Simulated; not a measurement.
# Li2SiO, revPBE: a self-consistent calculation at fixed positions

Program: an electronic-structure code (development build), plane waves with its own PAW datasets. The system is an isolated atom, molecule or cluster in a periodic box.

## Input

Lengths are in Å, energies in eV and positions fractional. Keys for the starting density, mixing and convergence are left out.

```yaml
crystal:
  lattice:
    - [10.093359, 0.0, 0.0]
    - [0.0, 10.691819, 0.0]
    - [0.0, 0.0, 11.060045]
  atoms:
    - { symbol: Li, position: [0.430691722, 0.482082581, 0.379867962] }
    - { symbol: Si, position: [0.416249627, 0.392950591, 0.620132038] }
    - { symbol: O, position: [0.431423838, 0.511168498, 0.548926912] }
    - { symbol: Li, position: [0.583750373, 0.607049409, 0.563885335] }
kpoints:
  mp_grid: { grid: [1, 1, 1], shift: [0.0, 0.0, 0.0] }
magnetization:
  spin_polarized: false
scf:
  occupations: { method: cold, width: 0.0766 }
  lower_state_search: "off"
hamiltonian:
  pseudopotentials: { kind: paw }
  xc: revpbe
basis:
  ecutwfc: 420
```

## Result

- Free energy: -1614.5036 eV per cell, -403.6259 eV per atom (its zero depends on the PAW datasets)
- Energy extrapolated to zero smearing: -1614.4890 eV per cell
- Valence electrons: 16
- k-points at the start of the run: 1
- Spin: not polarised

Electrons near each atom are the smooth valence density's integral over a sphere (radii in Å: Li 1.40, Si 1.40, O 0.95). The spheres may overlap, only waves up to 11 Å⁻¹ are summed, and the values aren't ionic charges.

| Atom | Electrons |
|---|---|
| Li 1 | 2.66 |
| Si 2 | 4.47 |
| O 3 | 5.89 |
| Li 4 | 2.73 |

Long-wave Fourier components of the smooth valence density, as its integral over the cell times exp(-iG·r), in electrons:

| h k l | d, Å | Re | Im |
|---|---|---|---|
| 0 0 1 | 11.060 | -12.8 | 3.42 |
| 0 1 0 | 10.692 | -13.5 | -0.55 |
| 1 0 0 | 10.093 | -13.2 | -3.96 |
| 0 1 1 | 7.687 | 11.6 | -2.66 |
| 0 1 -1 | 7.687 | 10.5 | 2.42 |
| 1 0 1 | 7.455 | 11.5 | 0.34 |
| 1 0 -1 | 7.455 | 10.0 | 5.81 |
| 1 1 0 | 7.340 | 9.67 | 3.97 |
| 1 -1 0 | 7.340 | 13.1 | 3.30 |
| 1 1 1 | 6.115 | -9.00 | -1.41 |
| 1 1 -1 | 6.115 | -7.28 | -4.02 |
| 1 -1 1 | 6.115 | -10.8 | -0.28 |
| 1 -1 -1 | 6.115 | -10.5 | -5.89 |
| 0 0 2 | 5.530 | 6.61 | -5.14 |

This state isn't known to be the ground state.
